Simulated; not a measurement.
# Hf2Fe4, a composed functional: a self-consistent calculation at fixed positions

Program: an electronic-structure code (development build), plane waves with its own PAW datasets. The cell is a known structure type with other elements put in, at an estimated volume. It was generated, and needn't be a real material.

## Input

Lengths are in Å, energies in eV and positions fractional. Keys for the starting density, mixing and convergence are left out.

```yaml
crystal:
  lattice:
    - [0.0, 3.477814, 3.477814]
    - [3.477814, 0.0, 3.477814]
    - [3.477814, 3.477814, 0.0]
  atoms:
    - { symbol: Hf, position: [0.0, 0.0, 0.0], spin: 0.0 }
    - { symbol: Hf, position: [0.25, 0.25, 0.25], spin: 0.0 }
    - { symbol: Fe, position: [0.625, 0.625, 0.625], spin: 4.0 }
    - { symbol: Fe, position: [0.125, 0.625, 0.625], spin: -4.0 }
    - { symbol: Fe, position: [0.625, 0.625, 0.125], spin: 4.0 }
    - { symbol: Fe, position: [0.625, 0.125, 0.625], spin: -4.0 }
kpoints:
  mp_grid: { grid: [5, 5, 5], shift: [0, 0, 0] }
magnetization:
  spin_polarized: true
scf:
  occupations: { method: fermi_dirac }
hamiltonian:
  pseudopotentials: { kind: paw }
  xc:
    exchange: pbe
    correlation: pbe
    exx: { coeff: 0.211, omega: 0.274 }
basis:
  ecutwfc: 420
```

## Result

- Free energy: -49360.7971 eV per cell, -8226.7995 eV per atom (its zero depends on the PAW datasets)
- Energy extrapolated to zero smearing: -49360.7534 eV per cell
- Valence electrons: 116
- k-points at the start of the run: 27
- Spin: collinear
- Total spin moment of the cell: about 7.6 μB

Electrons near each atom are the smooth valence density's integral over a sphere (radii in Å: Hf 1.40, Fe 1.40). The spheres may overlap, only waves up to 11 Å⁻¹ are summed, and the values aren't ionic charges. The spin moments are the program's own, from other spheres that don't overlap.

| Atom | Electrons | Spin moment, μB |
|---|---|---|
| Hf 1 | 24.09 | -0.69 |
| Hf 2 | 24.09 | -0.69 |
| Fe 3 | 16.09 | 2.68 |
| Fe 4 | 16.09 | 2.68 |
| Fe 5 | 16.09 | 2.68 |
| Fe 6 | 16.09 | 2.68 |

Long-wave Fourier components of the smooth valence density, as its integral over the cell times exp(-iG·r), in electrons:

| h k l | d, Å | Re | Im |
|---|---|---|---|
| 0 0 1 | 4.016 | 1.80 | -1.80 |
| 0 1 0 | 4.016 | 1.80 | -1.80 |
| 1 0 0 | 4.016 | 1.80 | -1.80 |
| 1 1 1 | 4.016 | 1.80 | 1.80 |
| 1 2 1 | 2.459 | 29.9 | 0.00 |
| 2 1 1 | 2.459 | 29.9 | 0.00 |
| 0 1 -1 | 2.459 | 29.9 | 0.00 |
| 1 0 -1 | 2.459 | 29.9 | 0.00 |
| 1 1 2 | 2.459 | 29.9 | 0.00 |
| 1 -1 0 | 2.459 | 29.9 | 0.00 |
| 0 1 2 | 2.097 | 25.1 | 25.1 |
| 0 2 1 | 2.097 | 25.1 | 25.1 |
| 1 0 2 | 2.097 | 25.1 | 25.1 |
| 1 1 -1 | 2.097 | 25.1 | -25.1 |

This state isn't known to be the ground state.
